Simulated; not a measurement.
# Rh3BTb, r2SCANh: a self-consistent calculation at fixed positions

Program: an electronic-structure code (development build), plane waves with its own PAW datasets. The cell is a known structure type with other elements put in, at an estimated volume. It was generated, and needn't be a real material.

## Input

Lengths are in Å, energies in eV and positions fractional. Keys for the starting density, mixing and convergence are left out.

```yaml
crystal:
  lattice:
    - [3.789131, 0.0, 0.0]
    - [0.0, 3.789131, 0.0]
    - [0.0, 0.0, 4.800198]
  atoms:
    - { symbol: Rh, position: [0.0, 0.5, 0.5] }
    - { symbol: Rh, position: [0.5, 0.0, 0.5] }
    - { symbol: B, position: [0.5, 0.5, 0.665] }
    - { symbol: Tb, position: [0.0, 0.0, 0.0] }
    - { symbol: Rh, position: [0.5, 0.5, 0.1076] }
kpoints:
  mp_grid: { grid: [3, 3, 3], shift: [0, 0, 0] }
magnetization:
  spin_polarized: false
scf:
  occupations: { method: fermi_dirac, width: 0.0767 }
hamiltonian:
  pseudopotentials: { kind: paw }
  xc: r2scanh
basis:
  ecutwfc: 500
```

## Result

The hybrid ran on the mesh above. Its free energy and density were then corrected to a 5×5×4 mesh, by adding the change that an r2SCAN run showed between the two meshes.

- Free energy: -29352.9391 eV per cell, -5870.5878 eV per atom (its zero depends on the PAW datasets)
- Valence electrons: 73
- Spin: not polarised

Electrons near each atom are the smooth valence density's integral over a sphere (radii in Å: Rh 1.40, B 1.15, Tb 1.40). The spheres may overlap, only waves up to 11 Å⁻¹ are summed, and the values aren't ionic charges.

| Atom | Electrons |
|---|---|
| Rh 1 | 16.79 |
| Rh 2 | 16.78 |
| B 3 | 3.39 |
| Tb 4 | 16.98 |
| Rh 5 | 16.70 |

Long-wave Fourier components of the smooth valence density, as its integral over the cell times exp(-iG·r), in electrons:

| h k l | d, Å | Re | Im |
|---|---|---|---|
| 0 0 1 | 4.800 | -3.13 | -6.89 |
| 0 1 0 | 3.789 | -0.93 | 0.00 |
| 1 0 0 | 3.789 | -0.93 | 0.00 |
| 0 1 1 | 2.974 | 3.74 | 5.48 |
| 0 1 -1 | 2.974 | 3.74 | -5.48 |
| 1 0 1 | 2.974 | 3.75 | 5.48 |
| 1 0 -1 | 2.974 | 3.75 | -5.48 |
| 1 1 0 | 2.679 | 1.93 | 0.00 |
| 1 -1 0 | 2.679 | 1.93 | 0.00 |
| 0 0 2 | 2.400 | 28.0 | -9.26 |
| 1 1 1 | 2.340 | 31.9 | -4.51 |
| 1 1 -1 | 2.340 | 31.9 | 4.51 |
| 1 -1 1 | 2.340 | 31.9 | -4.51 |
| 1 -1 -1 | 2.340 | 31.9 | 4.51 |

This state isn't known to be the ground state.
